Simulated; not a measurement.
# Zr2Ti2AsGe, a composed functional: a self-consistent calculation at fixed positions

Program: an electronic-structure code (development build), plane waves with its own PAW datasets. The cell is a crystal's, with a point defect. It was generated, and needn't be a real material.

## Input

Lengths are in Å, energies in eV and positions fractional. Keys for the starting density, mixing and convergence are left out.

```yaml
crystal:
  lattice:
    - [0.08247, 3.65797, -0.068307]
    - [3.590474, 0.08247, 0.052366]
    - [1.734289, 2.003509, -7.003099]
  atoms:
    - { symbol: Zr, position: [0.344119, 0.388994, 0.347639] }
    - { symbol: Zr, position: [0.696579, 0.664489, 0.649899] }
    - { symbol: Ti, position: [0.513751, 0.990025, 0.970269] }
    - { symbol: Ti, position: [0.00171, 0.487391, 0.989359] }
    - { symbol: As, position: [0.198493, 0.08926, 0.747916] }
    - { symbol: Ge, position: [0.850592, 0.821294, 0.257862] }
kpoints:
  mp_grid: { grid: [5, 5, 3], shift: [0.0, 0.5, 0.0] }
magnetization:
  spin_polarized: false
scf:
  occupations: { method: fermi_dirac }
  lower_state_search: "off"
hamiltonian:
  pseudopotentials: { kind: paw }
  xc: { exchange: r2scan, correlation: pbe }
basis:
  ecutwfc: 500
```

## Result

- Free energy: -22565.9084 eV per cell, -3760.9847 eV per atom (its zero depends on the PAW datasets)
- Energy extrapolated to zero smearing: -22565.8497 eV per cell
- Valence electrons: 77
- k-points at the start of the run: 38
- Spin: not polarised

Electrons near each atom are the smooth valence density's integral over a sphere (radii in Å: Zr 1.40, Ti 1.40, As 1.40, Ge 1.40). The spheres may overlap, only waves up to 11 Å⁻¹ are summed, and the values aren't ionic charges.

| Atom | Electrons |
|---|---|
| Zr 1 | 10.36 |
| Zr 2 | 10.41 |
| Ti 3 | 11.64 |
| Ti 4 | 11.55 |
| As 5 | 15.07 |
| Ge 6 | 13.82 |

Long-wave Fourier components of the smooth valence density, as its integral over the cell times exp(-iG·r), in electrons:

| h k l | d, Å | Re | Im |
|---|---|---|---|
| 0 0 1 | 6.989 | 8.55 | 3.48 |
| 1 0 1 | 3.568 | 12.2 | -2.65 |
| 1 0 0 | 3.501 | 3.42 | -0.51 |
| 0 1 0 | 3.500 | 4.89 | 5.12 |
| 0 0 2 | 3.494 | -10.3 | 4.89 |
| 0 1 1 | 3.449 | 11.4 | 5.75 |
| 1 0 2 | 2.930 | 1.74 | -0.29 |
| 0 1 -1 | 2.885 | -3.18 | -7.56 |
| 1 0 -1 | 2.822 | -6.18 | 2.12 |
| 0 1 2 | 2.801 | -3.65 | -3.19 |
| 1 1 1 | 2.621 | 13.5 | -2.92 |
| 1 -1 0 | 2.502 | 12.1 | -5.42 |
| 1 1 2 | 2.458 | -13.0 | -0.85 |
| 1 1 0 | 2.449 | -21.6 | -0.28 |

This state isn't known to be the ground state.
